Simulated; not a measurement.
# H3LiPr, PBE: a self-consistent calculation at fixed positions

Program: an electronic-structure code (development build), plane waves with its own PAW datasets. The cell is a known structure type with other elements put in, at an estimated volume. It was generated, and needn't be a real material.

## Input

Lengths are in Å, energies in eV and positions fractional. Keys for the starting density, mixing and convergence are left out.

```yaml
crystal:
  lattice:
    - [3.713934, 0.0, 0.0]
    - [0.0, 3.713934, 0.0]
    - [0.0, 0.0, 3.713934]
  atoms:
    - { symbol: H, position: [0.5, 0.0, 0.0] }
    - { symbol: H, position: [0.0, 0.5, 0.0] }
    - { symbol: H, position: [0.0, 0.0, 0.5] }
    - { symbol: Li, position: [0.0, 0.0, 0.0] }
    - { symbol: Pr, position: [0.5, 0.5, 0.5] }
kpoints:
  mp_grid: { grid: [5, 5, 5], shift: [0.0, 0.0, 0.0] }
magnetization:
  spin_polarized: false
scf:
  occupations: { method: cold, width: 0.0526 }
  lower_state_search: "off"
hamiltonian:
  pseudopotentials: { kind: paw }
  xc: pbe
basis:
  ecutwfc: 420
```

## Result

- Free energy: -7188.0955 eV per cell, -1437.6191 eV per atom (its zero depends on the PAW datasets)
- Energy extrapolated to zero smearing: -7188.0921 eV per cell
- Valence electrons: 19
- k-points at the start of the run: 10
- Spin: not polarised

Electrons near each atom are the smooth valence density's integral over a sphere (radii in Å: H 0.66, Li 1.40, Pr 1.40). The spheres may overlap, only waves up to 11 Å⁻¹ are summed, and the values aren't ionic charges.

| Atom | Electrons |
|---|---|
| H 1 | 0.64 |
| H 2 | 0.64 |
| H 3 | 0.64 |
| Li 4 | 3.26 |
| Pr 5 | 10.44 |

Long-wave Fourier components of the smooth valence density, as its integral over the cell times exp(-iG·r), in electrons:

| h k l | d, Å | Re | Im |
|---|---|---|---|
| 0 0 1 | 3.714 | -4.32 | 0.00 |
| 0 1 0 | 3.714 | -4.32 | 0.00 |
| 1 0 0 | 3.714 | -4.32 | 0.00 |
| 0 1 1 | 2.626 | 5.64 | 0.00 |
| 0 1 -1 | 2.626 | 5.64 | 0.00 |
| 1 0 1 | 2.626 | 5.64 | 0.00 |
| 1 0 -1 | 2.626 | 5.64 | 0.00 |
| 1 1 0 | 2.626 | 5.64 | 0.00 |
| 1 -1 0 | 2.626 | 5.64 | 0.00 |
| 1 1 1 | 2.144 | -2.95 | 0.00 |
| 1 1 -1 | 2.144 | -2.95 | 0.00 |
| 1 -1 1 | 2.144 | -2.95 | 0.00 |
| 1 -1 -1 | 2.144 | -2.95 | 0.00 |
| 0 0 2 | 1.857 | 4.63 | 0.00 |

This state isn't known to be the ground state.
